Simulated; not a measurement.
# V2Sr6O2, r2SCAN: a self-consistent calculation at fixed positions

Program: an electronic-structure code (development build), plane waves with its own PAW datasets. The cell is a known structure type with other elements put in, at an estimated volume. It was generated, and needn't be a real material.

## Input

Lengths are in Å, energies in eV and positions fractional. Keys for the starting density, mixing and convergence are left out.

```yaml
crystal:
  lattice:
    - [4.950817, 0.0, 0.0]
    - [0.0, 9.901634, 0.0]
    - [0.0, 0.0, 4.950817]
  atoms:
    - { symbol: V, position: [0.5, 0.25, 0.5], spin: 2.0 }
    - { symbol: V, position: [0.5, 0.75, 0.5], spin: -2.0 }
    - { symbol: Sr, position: [0.5, 0.0, 0.0] }
    - { symbol: Sr, position: [0.5, 0.5, 0.0] }
    - { symbol: Sr, position: [0.0, 0.25, 0.0] }
    - { symbol: Sr, position: [0.0, 0.75, 0.0] }
    - { symbol: Sr, position: [0.0, 0.0, 0.5] }
    - { symbol: Sr, position: [0.0, 0.5, 0.5] }
    - { symbol: O, position: [0.0, 0.0, 0.0] }
    - { symbol: O, position: [0.0, 0.5, 0.0] }
kpoints:
  mp_grid: { grid: [4, 2, 4], shift: [0.5, 0.5, 0.5] }
magnetization:
  spin_polarized: true
scf:
  occupations: { method: gaussian, width: 0.0846 }
hamiltonian:
  pseudopotentials: { kind: paw }
  xc: r2scan
basis:
  ecutwfc: 500
```

## Result

- Free energy: -28304.3568 eV per cell, -2830.4357 eV per atom (its zero depends on the PAW datasets)
- Energy extrapolated to zero smearing: -28304.3443 eV per cell
- Valence electrons: 98
- k-points at the start of the run: 3
- Spin: collinear
- Total spin moment of the cell: about 0.0 μB

Electrons near each atom are the smooth valence density's integral over a sphere (radii in Å: V 1.40, Sr 1.40, O 0.95). The spheres may overlap, only waves up to 11 Å⁻¹ are summed, and the values aren't ionic charges. The spin moments are the program's own, from other spheres that don't overlap.

| Atom | Electrons | Spin moment, μB |
|---|---|---|
| V 1 | 11.81 | 3.71 |
| V 2 | 11.81 | -3.69 |
| Sr 3 | 8.16 | 0.00 |
| Sr 4 | 8.16 | 0.00 |
| Sr 5 | 8.16 | 0.06 |
| Sr 6 | 8.16 | -0.06 |
| Sr 7 | 8.16 | 0.00 |
| Sr 8 | 8.16 | 0.00 |
| O 9 | 5.74 | 0.00 |
| O 10 | 5.74 | 0.00 |

Long-wave Fourier components of the smooth valence density, as its integral over the cell times exp(-iG·r), in electrons:

| h k l | d, Å | Re | Im |
|---|---|---|---|
| 0 0 1 | 4.951 | 3.44 | 0.00 |
| 0 2 0 | 4.951 | 3.54 | 0.00 |
| 1 0 0 | 4.951 | 3.44 | 0.00 |
| 0 2 1 | 3.501 | 17.5 | 0.00 |
| 0 2 -1 | 3.501 | 17.5 | 0.00 |
| 1 0 1 | 3.501 | 17.6 | 0.00 |
| 1 0 -1 | 3.501 | 17.6 | 0.00 |
| 1 2 0 | 3.501 | 17.5 | 0.00 |
| 1 -2 0 | 3.501 | 17.5 | 0.00 |
| 1 2 1 | 2.858 | -33.1 | 0.00 |
| 1 2 -1 | 2.858 | -33.1 | 0.00 |
| 1 -2 1 | 2.858 | -33.1 | 0.00 |
| 1 -2 -1 | 2.858 | -33.1 | 0.00 |
| 0 0 2 | 2.475 | 44.0 | 0.00 |

This state isn't known to be the ground state.
